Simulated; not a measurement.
# BaTiO3, PBE: a self-consistent calculation at fixed positions

Program: an electronic-structure code (development build), plane waves with its own PAW datasets. The cell matches entry 2100860 of the Crystallography Open Database, at 0.981 times its volume per atom.

## Input

Lengths are in Å, energies in eV and positions fractional. Keys for the starting density, mixing and convergence are left out.

```yaml
crystal:
  lattice:
    - [3.97479971, 0.0, 0.0]
    - [0.0, 3.97479971, 0.0]
    - [0.0, 0.0, 3.99288595]
  atoms:
    - { symbol: Ba, position: [0.0, 0.0, 0.0] }
    - { symbol: Ti, position: [0.5, 0.5, 0.5] }
    - { symbol: O, position: [0.5, 0.5, 0.0] }
    - { symbol: O, position: [0.5, 0.0, 0.5] }
    - { symbol: O, position: [0.0, 0.5, 0.5] }
kpoints:
  mp_grid: { grid: [5, 5, 5], shift: [0.0, 0.0, 0.5] }
magnetization:
  spin_polarized: false
scf:
  occupations: { method: fermi_dirac }
  lower_state_search: "off"
hamiltonian:
  pseudopotentials: { kind: paw }
  xc: pbe
basis:
  ecutwfc: 420
```

## Result

- Free energy: -10159.5374 eV per cell, -2031.9075 eV per atom (its zero depends on the PAW datasets)
- Energy extrapolated to zero smearing: -10159.5374 eV per cell
- Valence electrons: 40
- k-points at the start of the run: 18
- Spin: not polarised

Electrons near each atom are the smooth valence density's integral over a sphere (radii in Å: Ba 1.40, Ti 1.40, O 0.95). The spheres may overlap, only waves up to 11 Å⁻¹ are summed, and the values aren't ionic charges.

| Atom | Electrons |
|---|---|
| Ba 1 | 7.46 |
| Ti 2 | 11.77 |
| O 3 | 5.71 |
| O 4 | 5.72 |
| O 5 | 5.72 |

Long-wave Fourier components of the smooth valence density, as its integral over the cell times exp(-iG·r), in electrons:

| h k l | d, Å | Re | Im |
|---|---|---|---|
| 0 0 1 | 3.993 | -8.52 | 0.00 |
| 0 1 0 | 3.975 | -8.52 | 0.00 |
| 1 0 0 | 3.975 | -8.52 | 0.00 |
| 0 1 1 | 2.817 | 5.51 | 0.00 |
| 0 1 -1 | 2.817 | 5.51 | 0.00 |
| 1 0 1 | 2.817 | 5.51 | 0.00 |
| 1 0 -1 | 2.817 | 5.51 | 0.00 |
| 1 1 0 | 2.811 | 5.49 | 0.00 |
| 1 -1 0 | 2.811 | 5.49 | 0.00 |
| 1 1 1 | 2.298 | 6.98 | 0.00 |
| 1 1 -1 | 2.298 | 6.98 | 0.00 |
| 1 -1 1 | 2.298 | 6.98 | 0.00 |
| 1 -1 -1 | 2.298 | 6.98 | 0.00 |
| 0 0 2 | 1.996 | 14.8 | 0.00 |

This state isn't known to be the ground state.
